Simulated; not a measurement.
# Fe2O4Tl2, revPBE with spin-orbit coupling: a self-consistent calculation at fixed positions

Program: an electronic-structure code (development build), plane waves with its own PAW datasets. The cell is strained, with displaced atoms. It was generated, and needn't be a real material.

## Input

Lengths are in Å, energies in eV and positions fractional. Keys for the starting density, mixing and convergence are left out.

```yaml
crystal:
  lattice:
    - [5.677632, -0.005669, -0.046472]
    - [-2.843725, 4.973913, 0.03388]
    - [-0.037523, -3.303259, 4.971414]
  atoms:
    - { symbol: Fe, position: [0.36921, 0.740689, 0.111166], spin: 4, spin_axis: [0.99997, -0.001, -0.00818] }
    - { symbol: Fe, position: [0.624959, 0.246924, 0.88593], spin: 4, spin_axis: [0.99997, -0.001, -0.00818] }
    - { symbol: O, position: [0.502191, 0.996891, 0.499324] }
    - { symbol: O, position: [0.517618, 0.006424, 0.002172] }
    - { symbol: O, position: [0.006464, 0.507231, 0.003737] }
    - { symbol: O, position: [0.506131, 0.497377, 0.002813] }
    - { symbol: Tl, position: [0.123671, 0.246162, 0.371563] }
    - { symbol: Tl, position: [0.874208, 0.74635, 0.625506] }
kpoints:
  mp_grid: { grid: [4, 4, 4], shift: [0.0, 0.5, 0.0] }
magnetization:
  noncollinear: true
  spin_orbit: true
scf:
  occupations: { method: fermi_dirac }
hamiltonian:
  pseudopotentials: { kind: paw_fr }
  xc: revpbe
basis:
  ecutwfc: 420
```

## Result

- Free energy: -34221.6749 eV per cell, -4277.7094 eV per atom (its zero depends on the PAW datasets)
- Energy extrapolated to zero smearing: -34221.6519 eV per cell
- Valence electrons: 82
- k-points at the start of the run: 64
- Spin: spinor wavefunctions
- Total spin moment of the cell: about (0.0, 0.0, 0.0) μB

Electrons near each atom are the smooth valence density's integral over a sphere (radii in Å: Fe 1.40, O 0.95, Tl 1.40). The spheres may overlap, only waves up to 11 Å⁻¹ are summed, and the values aren't ionic charges. The spin moments are the program's own, under a smooth weight round each atom that overlaps its neighbours', so an atom can show some of a neighbour's spin and they needn't add up to the total.

| Atom | Electrons | Spin moment (x, y, z), μB |
|---|---|---|
| Fe 1 | 17.21 | -0.06, 2.05, 2.29 |
| Fe 2 | 17.36 | 0.05, -2.02, -2.26 |
| O 3 | 5.59 | 0.00, 0.00, 0.00 |
| O 4 | 5.80 | 0.00, -0.07, -0.08 |
| O 5 | 5.78 | 0.00, 0.09, 0.10 |
| O 6 | 5.74 | 0.00, -0.04, -0.04 |
| Tl 7 | 11.11 | 0.00, -0.01, -0.01 |
| Tl 8 | 11.11 | 0.00, 0.01, 0.01 |

Long-wave Fourier components of the smooth valence density, as its integral over the cell times exp(-iG·r), in electrons:

| h k l | d, Å | Re | Im |
|---|---|---|---|
| 0 0 1 | 4.978 | 18.0 | -0.27 |
| 0 1 -1 | 4.711 | -15.1 | -0.63 |
| 1 -1 0 | 4.708 | -16.4 | 0.40 |
| 1 0 0 | 4.661 | -16.0 | 0.41 |
| 0 1 0 | 4.146 | -0.48 | 0.03 |
| 1 0 -1 | 4.135 | -1.30 | 0.42 |
| 1 -1 1 | 4.086 | -1.69 | 0.03 |
| 1 -1 -1 | 3.001 | -36.2 | 0.81 |
| 0 1 -2 | 2.979 | -35.9 | -0.78 |
| 1 0 1 | 2.958 | -35.7 | -0.35 |
| 1 -2 1 | 2.865 | 34.9 | -1.02 |
| 1 1 -1 | 2.860 | 34.9 | 2.20 |
| 2 -1 0 | 2.838 | 34.7 | -0.60 |
| 1 0 -2 | 2.568 | -4.00 | 0.56 |

This state isn't known to be the ground state.
